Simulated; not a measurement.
# Tl2Zn6S4, BLYP with spin-orbit coupling: a self-consistent calculation at fixed positions

Program: an electronic-structure code (development build), plane waves with its own PAW datasets. The cell is a known structure type with other elements put in, at an estimated volume. It was generated, and needn't be a real material.

## Input

Lengths are in Å, energies in eV and positions fractional. Keys for the starting density, mixing and convergence are left out.

```yaml
crystal:
  lattice:
    - [0.0, 3.781576, 0.0]
    - [7.106888, -1.890788, 0.0]
    - [3.036305, 0.0, -7.429133]
  atoms:
    - { symbol: Tl, position: [0.1354, 0.2708, 0.9574] }
    - { symbol: Tl, position: [0.8646, 0.7292, 0.0426] }
    - { symbol: Zn, position: [0.5942, 0.1884, 0.3623] }
    - { symbol: Zn, position: [0.4058, 0.8116, 0.6377] }
    - { symbol: Zn, position: [0.689, 0.378, 0.5705] }
    - { symbol: Zn, position: [0.311, 0.622, 0.4295] }
    - { symbol: Zn, position: [0.0609, 0.1218, 0.5968] }
    - { symbol: Zn, position: [0.9391, 0.8782, 0.4032] }
    - { symbol: S, position: [0.477, 0.954, 0.2485] }
    - { symbol: S, position: [0.523, 0.046, 0.7515] }
    - { symbol: S, position: [0.1921, 0.3842, 0.3247] }
    - { symbol: S, position: [0.8079, 0.6158, 0.6753] }
kpoints:
  mp_grid: { grid: [5, 3, 3], shift: [0.0, 0.5, 0.5] }
magnetization:
  noncollinear: true
  spin_orbit: true
scf:
  occupations: { method: fermi_dirac }
hamiltonian:
  pseudopotentials: { kind: paw_fr }
  xc: blyp
basis:
  ecutwfc: 420
```

## Result

- Free energy: -46607.5801 eV per cell, -3883.9650 eV per atom (its zero depends on the PAW datasets)
- Energy extrapolated to zero smearing: -46607.5031 eV per cell
- Valence electrons: 122
- k-points at the start of the run: 23
- Spin: spinor wavefunctions, with every site's spin moment under 0.01 μB

Electrons near each atom are the smooth valence density's integral over a sphere (radii in Å: Tl 1.40, Zn 1.40, S 1.32). The spheres may overlap, only waves up to 11 Å⁻¹ are summed, and the values aren't ionic charges.

| Atom | Electrons |
|---|---|
| Tl 1 | 11.26 |
| Tl 2 | 11.26 |
| Zn 3 | 11.88 |
| Zn 4 | 11.88 |
| Zn 5 | 11.93 |
| Zn 6 | 11.93 |
| Zn 7 | 12.04 |
| Zn 8 | 12.04 |
| S 9 | 5.70 |
| S 10 | 5.70 |
| S 11 | 5.65 |
| S 12 | 5.65 |

Long-wave Fourier components of the smooth valence density, as its integral over the cell times exp(-iG·r), in electrons:

| h k l | d, Å | Re | Im |
|---|---|---|---|
| 0 0 1 | 7.429 | -35.3 | 0.00 |
| 0 1 0 | 6.579 | 7.50 | 0.00 |
| 0 1 1 | 6.233 | -0.92 | 0.00 |
| 0 1 -1 | 4.199 | -5.38 | 0.00 |
| 0 1 2 | 3.934 | -3.08 | 0.00 |
| 0 0 2 | 3.715 | 18.8 | 0.00 |
| 1 0 0 | 3.634 | 1.47 | 0.00 |
| 1 -1 0 | 3.634 | 1.47 | 0.00 |
| 0 2 1 | 3.545 | -6.86 | 0.00 |
| 1 0 1 | 3.408 | 12.1 | 0.00 |
| 1 -1 -1 | 3.408 | 12.1 | 0.00 |
| 0 2 0 | 3.289 | -20.0 | 0.00 |
| 1 0 -1 | 3.138 | 8.66 | 0.00 |
| 1 -1 1 | 3.138 | 8.66 | 0.00 |

This state isn't known to be the ground state.
